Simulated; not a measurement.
# Os4Tm2, PBE: a self-consistent calculation at fixed positions

Program: an electronic-structure code (development build), plane waves with its own PAW datasets. The cell is disordered. It was generated, and needn't be a real material.

## Input

Lengths are in Å, energies in eV and positions fractional. Keys for the starting density, mixing and convergence are left out.

```yaml
crystal:
  lattice:
    - [4.675657, 0.119611, -0.592079]
    - [0.035521, 4.37428, -0.790677]
    - [1.214891, -0.05403, 5.191616]
  atoms:
    - { symbol: Os, position: [0.207545, 0.696299, 0.289801] }
    - { symbol: Os, position: [0.548186, 0.092167, 0.808958] }
    - { symbol: Os, position: [0.349582, 0.221536, 0.436126] }
    - { symbol: Os, position: [0.715972, 0.690242, 0.188877] }
    - { symbol: Tm, position: [0.853563, 0.544037, 0.669518] }
    - { symbol: Tm, position: [0.018736, 0.143036, 0.048866] }
kpoints:
  mp_grid: { grid: [4, 4, 4], shift: [0.5, 0.0, 0.5] }
magnetization:
  spin_polarized: false
scf:
  occupations: { method: fermi_dirac }
  lower_state_search: "off"
hamiltonian:
  pseudopotentials: { kind: paw }
  xc: pbe
basis:
  ecutwfc: 420
```

## Result

- Free energy: -71355.1155 eV per cell, -11892.5193 eV per atom (its zero depends on the PAW datasets)
- Energy extrapolated to zero smearing: -71354.7941 eV per cell
- Valence electrons: 110
- k-points at the start of the run: 32
- Spin: not polarised

Electrons near each atom are the smooth valence density's integral over a sphere (radii in Å: Os 1.40, Tm 1.40). The spheres may overlap, only waves up to 11 Å⁻¹ are summed, and the values aren't ionic charges.

| Atom | Electrons |
|---|---|
| Os 1 | 15.37 |
| Os 2 | 14.98 |
| Os 3 | 15.14 |
| Os 4 | 15.17 |
| Tm 5 | 21.36 |
| Tm 6 | 21.51 |

Long-wave Fourier components of the smooth valence density, as its integral over the cell times exp(-iG·r), in electrons:

| h k l | d, Å | Re | Im |
|---|---|---|---|
| 0 0 1 | 5.209 | 3.68 | -6.34 |
| 1 0 0 | 4.676 | 12.1 | 6.87 |
| 0 1 0 | 4.359 | -2.54 | -5.45 |
| 0 1 -1 | 3.704 | 7.12 | -3.34 |
| 1 0 1 | 3.698 | -7.68 | 3.24 |
| 1 1 0 | 3.316 | -20.0 | -12.0 |
| 1 0 -1 | 3.295 | 29.6 | 9.72 |
| 1 -1 0 | 3.075 | 2.95 | -13.7 |
| 0 1 1 | 3.070 | 27.8 | -10.1 |
| 1 -1 1 | 2.929 | 25.0 | 3.48 |
| 1 1 -1 | 2.878 | 14.8 | 3.41 |
| 1 1 1 | 2.723 | 13.6 | -26.4 |
| 0 0 2 | 2.604 | -8.46 | -11.4 |
| 0 1 -2 | 2.448 | 8.41 | -35.1 |

This state isn't known to be the ground state.
